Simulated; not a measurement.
# NF6Rb2, PBE: a self-consistent calculation at fixed positions

Program: an electronic-structure code (development build), plane waves with its own PAW datasets. The cell is a known structure type with other elements put in, at an estimated volume. It was generated, and needn't be a real material.

## Input

Lengths are in Å, energies in eV and positions fractional. Keys for the starting density, mixing and convergence are left out.

```yaml
crystal:
  lattice:
    - [5.959207, 0.0, 0.0]
    - [-2.979604, 5.160825, 0.0]
    - [0.0, 0.0, 4.677793]
  atoms:
    - { symbol: "N", position: [0.0, 0.0, 0.0] }
    - { symbol: F, position: [0.167, 0.833, 0.206] }
    - { symbol: F, position: [0.167, 0.334, 0.206] }
    - { symbol: F, position: [0.666, 0.833, 0.206] }
    - { symbol: F, position: [0.833, 0.167, 0.794] }
    - { symbol: F, position: [0.334, 0.167, 0.794] }
    - { symbol: F, position: [0.833, 0.666, 0.794] }
    - { symbol: Rb, position: [0.3333, 0.6667, 0.691] }
    - { symbol: Rb, position: [0.6667, 0.3333, 0.309] }
kpoints:
  mp_grid: { grid: [4, 4, 4], shift: [0.0, 0.0, 0.5] }
magnetization:
  spin_polarized: false
scf:
  occupations: { method: fermi_dirac }
  lower_state_search: "off"
hamiltonian:
  pseudopotentials: { kind: paw }
  xc: pbe
basis:
  ecutwfc: 420
```

## Result

- Free energy: -11761.1469 eV per cell, -1306.7941 eV per atom (its zero depends on the PAW datasets)
- Energy extrapolated to zero smearing: -11760.9878 eV per cell
- Valence electrons: 65
- k-points at the start of the run: 20
- Spin: not polarised

Electrons near each atom are the smooth valence density's integral over a sphere (radii in Å: N 1.02, F 0.96, Rb 1.40). The spheres may overlap, only waves up to 11 Å⁻¹ are summed, and the values aren't ionic charges.

| Atom | Electrons |
|---|---|
| N 1 | 3.90 |
| F 2 | 6.50 |
| F 3 | 6.50 |
| F 4 | 6.50 |
| F 5 | 6.50 |
| F 6 | 6.50 |
| F 7 | 6.50 |
| Rb 8 | 7.46 |
| Rb 9 | 7.46 |

Long-wave Fourier components of the smooth valence density, as its integral over the cell times exp(-iG·r), in electrons:

| h k l | d, Å | Re | Im |
|---|---|---|---|
| 1 -1 0 | 5.161 | 3.80 | 0.00 |
| 1 0 0 | 5.161 | 3.81 | 0.00 |
| 0 1 0 | 5.161 | 3.81 | 0.00 |
| 0 0 1 | 4.678 | 9.72 | 0.00 |
| 1 -1 1 | 3.466 | 8.22 | 0.00 |
| 1 -1 -1 | 3.466 | 4.81 | 0.00 |
| 1 0 1 | 3.466 | 4.81 | 0.00 |
| 1 0 -1 | 3.466 | 8.22 | 0.00 |
| 0 1 1 | 3.466 | 8.22 | 0.00 |
| 0 1 -1 | 3.466 | 4.81 | 0.00 |
| 2 -1 0 | 2.980 | 0.32 | 0.00 |
| 1 -2 0 | 2.980 | 0.32 | 0.00 |
| 1 1 0 | 2.980 | 0.32 | 0.00 |
| 2 -2 0 | 2.580 | -15.6 | 0.00 |

This state isn't known to be the ground state.
